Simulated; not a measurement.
# Mn2Al2Sn2Sc2H4, r2SCAN: a self-consistent calculation at fixed positions

Program: an electronic-structure code (development build), plane waves with its own PAW datasets. The cell is a stack of two films. It was generated, and needn't be a real material.

## Input

Lengths are in Å, energies in eV and positions fractional. Keys for the starting density, mixing and convergence are left out.

```yaml
crystal:
  lattice:
    - [3.773131, 0.076265, -0.009257]
    - [0.11212, 5.541174, 0.001659]
    - [-0.021322, 0.002599, 8.675522]
  atoms:
    - { symbol: Mn, position: [0.709196, 0.165157, 0.44856] }
    - { symbol: Mn, position: [0.109919, 0.178689, 0.134976] }
    - { symbol: Al, position: [0.188607, 0.85517, 0.435598] }
    - { symbol: Al, position: [0.61655, 0.454848, 0.16911] }
    - { symbol: Sn, position: [0.199536, 0.414368, 0.434549] }
    - { symbol: Sn, position: [0.669341, 0.894866, 0.15838] }
    - { symbol: Sc, position: [0.069583, 0.402521, 0.717737] }
    - { symbol: Sc, position: [0.541079, 0.901047, 0.881825] }
    - { symbol: H, position: [0.487727, 0.635896, 0.731142] }
    - { symbol: H, position: [0.036901, 0.147016, 0.845526] }
    - { symbol: H, position: [0.54697, 0.195653, 0.698502] }
    - { symbol: H, position: [0.038993, 0.66424, 0.881896] }
kpoints:
  mp_grid: { grid: [5, 3, 2], shift: [0.0, 0.0, 0.0] }
magnetization:
  spin_polarized: false
scf:
  occupations: { method: fermi_dirac }
  lower_state_search: "off"
hamiltonian:
  pseudopotentials: { kind: paw }
  xc: r2scan
basis:
  ecutwfc: 500
```

## Result

- Free energy: -25305.4619 eV per cell, -2108.7885 eV per atom (its zero depends on the PAW datasets)
- Energy extrapolated to zero smearing: -25305.3028 eV per cell
- Valence electrons: 90
- k-points at the start of the run: 16
- Spin: not polarised

Electrons near each atom are the smooth valence density's integral over a sphere (radii in Å: Mn 1.40, Al 1.40, Sn 1.40, Sc 1.40, H 0.66). The spheres may overlap, only waves up to 11 Å⁻¹ are summed, and the values aren't ionic charges.

| Atom | Electrons |
|---|---|
| Mn 1 | 14.80 |
| Mn 2 | 14.66 |
| Al 3 | 2.11 |
| Al 4 | 2.25 |
| Sn 5 | 12.84 |
| Sn 6 | 12.74 |
| Sc 7 | 9.62 |
| Sc 8 | 9.50 |
| H 9 | 0.67 |
| H 10 | 0.68 |
| H 11 | 0.64 |
| H 12 | 0.65 |

Long-wave Fourier components of the smooth valence density, as its integral over the cell times exp(-iG·r), in electrons:

| h k l | d, Å | Re | Im |
|---|---|---|---|
| 0 0 1 | 8.675 | -3.76 | -14.4 |
| 0 1 0 | 5.538 | 10.8 | -21.4 |
| 0 1 1 | 4.669 | 8.46 | 4.14 |
| 0 1 -1 | 4.666 | 22.6 | 26.3 |
| 0 0 2 | 4.338 | 3.10 | -1.23 |
| 1 0 0 | 3.771 | 3.68 | 1.47 |
| 1 0 -1 | 3.465 | -5.45 | 1.04 |
| 1 0 1 | 3.452 | 1.30 | -1.66 |
| 0 1 2 | 3.416 | -0.07 | -11.8 |
| 0 1 -2 | 3.414 | 4.68 | -2.20 |
| 1 1 0 | 3.177 | -20.2 | 2.48 |
| 1 -1 0 | 3.060 | -4.60 | 33.2 |
| 1 1 -1 | 2.987 | -12.2 | -16.5 |
| 1 1 1 | 2.980 | -8.51 | -19.8 |

This state isn't known to be the ground state.
